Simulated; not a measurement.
# MgCIr3, r2SCANh: a self-consistent calculation at fixed positions

Program: an electronic-structure code (development build), plane waves with its own PAW datasets. The cell is a known structure type with other elements put in, then strained and with its atoms displaced. It was generated, and needn't be a real material.

## Input

Lengths are in Å, energies in eV and positions fractional. Keys for the starting density, mixing and convergence are left out.

```yaml
crystal:
  lattice:
    - [3.907571, -0.028313, -0.040624]
    - [-0.028313, 4.016441, -0.12815]
    - [-0.040624, -0.12815, 4.098354]
  atoms:
    - { symbol: Mg, position: [0.977245, 0.986935, 0.989681] }
    - { symbol: C, position: [0.509251, 0.512778, 0.505835] }
    - { symbol: Ir, position: [0.00646, 0.510638, 0.511965], spin: 1.0 }
    - { symbol: Ir, position: [0.4941, 0.019914, 0.502045], spin: 1.0 }
    - { symbol: Ir, position: [0.501328, 0.490133, 0.014758], spin: 1.0 }
kpoints:
  mp_grid: { grid: [3, 3, 3], shift: [0, 0, 0] }
magnetization:
  spin_polarized: true
scf:
  occupations: { method: fermi_dirac }
hamiltonian:
  pseudopotentials: { kind: paw }
  xc: r2scanh
basis:
  ecutwfc: 500
```

## Result

The hybrid ran on the mesh above. Its free energy and density were then corrected to a 5×5×5 mesh, by adding the change that an r2SCAN run showed between the two meshes.

- Free energy: -38019.2347 eV per cell, -7603.8469 eV per atom (its zero depends on the PAW datasets)
- Valence electrons: 65
- k-points at the start of the run: 14
- Spin: collinear
- Total spin moment of the cell: about 0.2 μB

Electrons near each atom are the smooth valence density's integral over a sphere (radii in Å: Mg 1.40, C 1.06, Ir 1.40). The spheres may overlap, only waves up to 11 Å⁻¹ are summed, and the values aren't ionic charges. The spin moments are the program's own, from other spheres that don't overlap.

| Atom | Electrons | Spin moment, μB |
|---|---|---|
| Mg 1 | 9.27 | 0.00 |
| C 2 | 4.58 | 0.00 |
| Ir 3 | 16.56 | 0.01 |
| Ir 4 | 16.44 | 0.06 |
| Ir 5 | 16.36 | 0.07 |

Long-wave Fourier components of the smooth valence density, as its integral over the cell times exp(-iG·r), in electrons:

| h k l | d, Å | Re | Im |
|---|---|---|---|
| 0 0 1 | 4.091 | -7.40 | 0.57 |
| 0 1 0 | 4.010 | -7.31 | -0.62 |
| 1 0 0 | 3.907 | -7.16 | 0.45 |
| 0 1 -1 | 2.959 | -0.45 | -0.32 |
| 1 0 -1 | 2.856 | -0.48 | -0.17 |
| 1 -1 0 | 2.820 | -0.34 | -1.97 |
| 1 0 1 | 2.796 | -0.45 | 3.49 |
| 0 1 1 | 2.777 | -0.47 | 1.04 |
| 1 1 0 | 2.777 | -0.48 | 3.56 |
| 1 1 -1 | 2.363 | 26.8 | 1.47 |
| 1 -1 1 | 2.354 | 26.7 | 0.35 |
| 1 -1 -1 | 2.291 | 25.8 | 2.03 |
| 1 1 1 | 2.237 | 24.8 | -0.21 |
| 0 0 2 | 2.046 | 24.7 | -1.49 |

This state isn't known to be the ground state.
